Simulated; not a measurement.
# PdRb2Cl6, a composed functional: a self-consistent calculation at fixed positions

Program: an electronic-structure code (development build), plane waves with its own PAW datasets. The cell is disordered. It was generated, and needn't be a real material.

## Input

Lengths are in Å, energies in eV and positions fractional. Keys for the starting density, mixing and convergence are left out.

```yaml
crystal:
  lattice:
    - [6.524255, -0.94656, 1.258939]
    - [-0.135558, 5.564914, -0.445964]
    - [-0.003488, 0.859877, 7.407812]
  atoms:
    - { symbol: Pd, position: [0.150293, 0.626419, 0.195138] }
    - { symbol: Rb, position: [0.267687, 0.603415, 0.704865] }
    - { symbol: Rb, position: [0.471246, 0.18982, 0.281479] }
    - { symbol: Cl, position: [0.015366, 0.050043, 0.616253] }
    - { symbol: Cl, position: [0.167694, 0.069951, 0.964162] }
    - { symbol: Cl, position: [0.859795, 0.401023, 0.501625] }
    - { symbol: Cl, position: [0.64814, 0.243556, 0.82606] }
    - { symbol: Cl, position: [0.741033, 0.808099, 0.45171] }
    - { symbol: Cl, position: [0.722757, 0.721495, 0.854279] }
kpoints:
  mp_grid: { grid: [3, 4, 3], shift: [0.5, 0.5, 0.0] }
magnetization:
  spin_polarized: false
scf:
  occupations: { method: fermi_dirac }
  lower_state_search: "off"
hamiltonian:
  pseudopotentials: { kind: paw }
  xc:
    exchange: { pbe: { weight: 1.0, kappa: 0.833, mu: 0.17 } }
    correlation: pbe
basis:
  ecutwfc: 420
```

## Result

- Free energy: -19827.5540 eV per cell, -2203.0616 eV per atom (its zero depends on the PAW datasets)
- Energy extrapolated to zero smearing: -19827.3820 eV per cell
- Valence electrons: 78
- k-points at the start of the run: 18
- Spin: not polarised

Electrons near each atom are the smooth valence density's integral over a sphere (radii in Å: Pd 1.40, Rb 1.40, Cl 1.28). The spheres may overlap, only waves up to 11 Å⁻¹ are summed, and the values aren't ionic charges.

| Atom | Electrons |
|---|---|
| Pd 1 | 16.84 |
| Rb 2 | 7.45 |
| Rb 3 | 7.44 |
| Cl 4 | 6.06 |
| Cl 5 | 6.08 |
| Cl 6 | 6.02 |
| Cl 7 | 6.03 |
| Cl 8 | 6.08 |
| Cl 9 | 6.01 |

Long-wave Fourier components of the smooth valence density, as the integral over the cell of the density times exp(-iG·r), in electrons:

| h k l | d, Å | Re | Im |
|---|---|---|---|
| 0 0 1 | 7.332 | -1.89 | -1.42 |
| 1 0 0 | 6.497 | 9.47 | -5.98 |
| 0 1 0 | 5.481 | -6.44 | 6.70 |
| 1 0 1 | 5.362 | -14.1 | -12.9 |
| 1 -1 0 | 4.641 | -8.76 | -2.65 |
| 0 1 1 | 4.541 | 4.78 | 7.63 |
| 1 0 -1 | 4.481 | 9.22 | -7.61 |
| 0 1 -1 | 4.254 | -4.08 | -4.23 |
| 1 -1 1 | 4.053 | -6.81 | 9.22 |
| 1 1 0 | 3.848 | 2.15 | 13.6 |
| 1 -1 -1 | 3.803 | 3.07 | -18.5 |
| 0 0 2 | 3.666 | -10.6 | -1.38 |
| 1 1 1 | 3.646 | 15.4 | 10.6 |
| 1 0 2 | 3.470 | -11.3 | 0.79 |

This state isn't known to be the ground state.
